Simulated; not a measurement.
# SnLuAu, LDA: a self-consistent calculation at fixed positions

Program: an electronic-structure code (development build), plane waves with its own PAW datasets. The cell is strained, with displaced atoms. It was generated, and needn't be a real material.

## Input

Lengths are in Å, energies in eV and positions fractional. Keys for the starting density, mixing and convergence are left out.

```yaml
crystal:
  lattice:
    - [-0.000127, 3.287405, 3.262116]
    - [3.276696, -0.015449, 3.277438]
    - [3.24765, 3.273682, 0.013597]
  atoms:
    - { symbol: Sn, position: [0.954531, 0.999054, 0.044603] }
    - { symbol: Lu, position: [0.442277, 0.586095, 0.469915] }
    - { symbol: Au, position: [0.206567, 0.291784, 0.210886] }
kpoints:
  mp_grid: { grid: [5, 5, 5], shift: [0.0, 0.0, 0.5] }
magnetization:
  spin_polarized: false
scf:
  occupations: { method: fermi_dirac }
  lower_state_search: "off"
hamiltonian:
  pseudopotentials: { kind: paw }
  xc: lda
basis:
  ecutwfc: 420
```

## Result

- Free energy: -33239.6276 eV per cell, -11079.8759 eV per atom (its zero depends on the PAW datasets)
- Energy extrapolated to zero smearing: -33239.6199 eV per cell
- Valence electrons: 58
- k-points at the start of the run: 63
- Spin: not polarised

Electrons near each atom are the smooth valence density's integral over a sphere (radii in Å: Sn 1.40, Lu 1.40, Au 1.40). The spheres may overlap, only waves up to 11 Å⁻¹ are summed, and the values aren't ionic charges.

| Atom | Electrons |
|---|---|
| Sn 1 | 12.44 |
| Lu 2 | 22.99 |
| Au 3 | 18.13 |

Long-wave Fourier components of the smooth valence density, as the integral over the cell of the density times exp(-iG·r), in electrons:

| h k l | d, Å | Re | Im |
|---|---|---|---|
| 0 1 0 | 3.800 | -10.4 | -3.43 |
| 1 1 1 | 3.776 | -13.1 | 13.3 |
| 1 0 0 | 3.776 | -4.97 | -17.5 |
| 0 0 1 | 3.755 | -6.24 | -19.7 |
| 1 0 1 | 3.288 | 13.2 | 3.28 |
| 1 1 0 | 3.263 | 13.5 | -0.82 |
| 0 1 1 | 3.262 | 12.8 | -8.36 |
| 1 -1 0 | 2.326 | 22.5 | 17.5 |
| 1 2 1 | 2.317 | 27.3 | -7.19 |
| 0 1 -1 | 2.317 | 24.3 | -12.0 |
| 2 1 1 | 2.316 | 26.9 | 11.5 |
| 1 1 2 | 2.306 | 27.6 | 5.37 |
| 1 0 -1 | 2.297 | 27.9 | 6.00 |
| 1 -1 1 | 1.987 | 4.22 | -15.9 |

This state isn't known to be the ground state.
